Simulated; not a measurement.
# TeGa3Cu2, r2SCAN +U: a self-consistent calculation at fixed positions

Program: an electronic-structure code (development build), plane waves with its own PAW datasets. The cell is a crystal's, with a point defect. It was generated, and needn't be a real material.

## Input

Lengths are in Å, energies in eV and positions fractional. Keys for the starting density, mixing and convergence are left out.

```yaml
crystal:
  lattice:
    - [5.95459, -6.5e-05, 0.002434]
    - [-3.2e-05, 2.979155, 0.000148]
    - [0.002511, 0.000305, 6.147595]
  atoms:
    - { symbol: Te, position: [0.236272, 0.528808, 0.307175] }
    - { symbol: Ga, position: [0.725764, 0.586357, 0.289275] }
    - { symbol: Ga, position: [0.255096, 0.51113, 0.693961] }
    - { symbol: Ga, position: [0.713966, 0.534388, 0.757502] }
    - { symbol: Cu, position: [0.042448, 0.020222, 0.975084], spin: 1.0 }
    - { symbol: Cu, position: [0.492843, 0.977357, 0.025144], spin: 1.0 }
kpoints:
  mp_grid: { grid: [3, 6, 3], shift: [0.5, 0.0, 0.5] }
magnetization:
  spin_polarized: true
scf:
  occupations: { method: gaussian, width: 0.1831 }
  lower_state_search: "off"
hamiltonian:
  pseudopotentials: { kind: paw }
  xc: r2scan
  hubbard:
    projectors: all-electron-ortho-atomic
    sites: [{ species: Cu, l: d, u_eff: 5.1 }]
basis:
  ecutwfc: 500
```

## Result

- Free energy: -31625.0620 eV per cell, -5270.8437 eV per atom (its zero depends on the PAW datasets)
- Energy extrapolated to zero smearing: -31625.0415 eV per cell
- Valence electrons: 93
- k-points at the start of the run: 28
- Spin: collinear, with every site's spin moment under 0.01 μB

Electrons near each atom are the smooth valence density's integral over a sphere (radii in Å: Te 1.40, Ga 1.40, Cu 1.40). The spheres may overlap, only waves up to 11 Å⁻¹ are summed, and the values aren't ionic charges.

| Atom | Electrons |
|---|---|
| Te 1 | 14.33 |
| Ga 2 | 11.86 |
| Ga 3 | 12.11 |
| Ga 4 | 11.87 |
| Cu 5 | 18.50 |
| Cu 6 | 18.64 |

Long-wave Fourier components of the smooth valence density, as its integral over the cell times exp(-iG·r), in electrons:

| h k l | d, Å | Re | Im |
|---|---|---|---|
| 0 0 1 | 6.148 | 23.8 | -1.55 |
| 1 0 0 | 5.955 | -4.17 | -7.81 |
| 1 0 1 | 4.279 | -1.32 | 3.70 |
| 1 0 -1 | 4.275 | 0.26 | -2.27 |
| 0 0 2 | 3.074 | -3.33 | 5.59 |
| 0 1 0 | 2.979 | -5.80 | 9.14 |
| 2 0 0 | 2.977 | -7.88 | -13.8 |
| 1 0 2 | 2.732 | -1.45 | 1.56 |
| 1 0 -2 | 2.730 | 5.99 | -15.2 |
| 0 1 1 | 2.681 | 38.2 | -2.91 |
| 0 1 -1 | 2.681 | 30.5 | -0.07 |
| 2 0 1 | 2.680 | 33.5 | -5.19 |
| 2 0 -1 | 2.679 | 32.2 | -4.83 |
| 1 -1 0 | 2.664 | 6.46 | 1.91 |

This state isn't known to be the ground state.
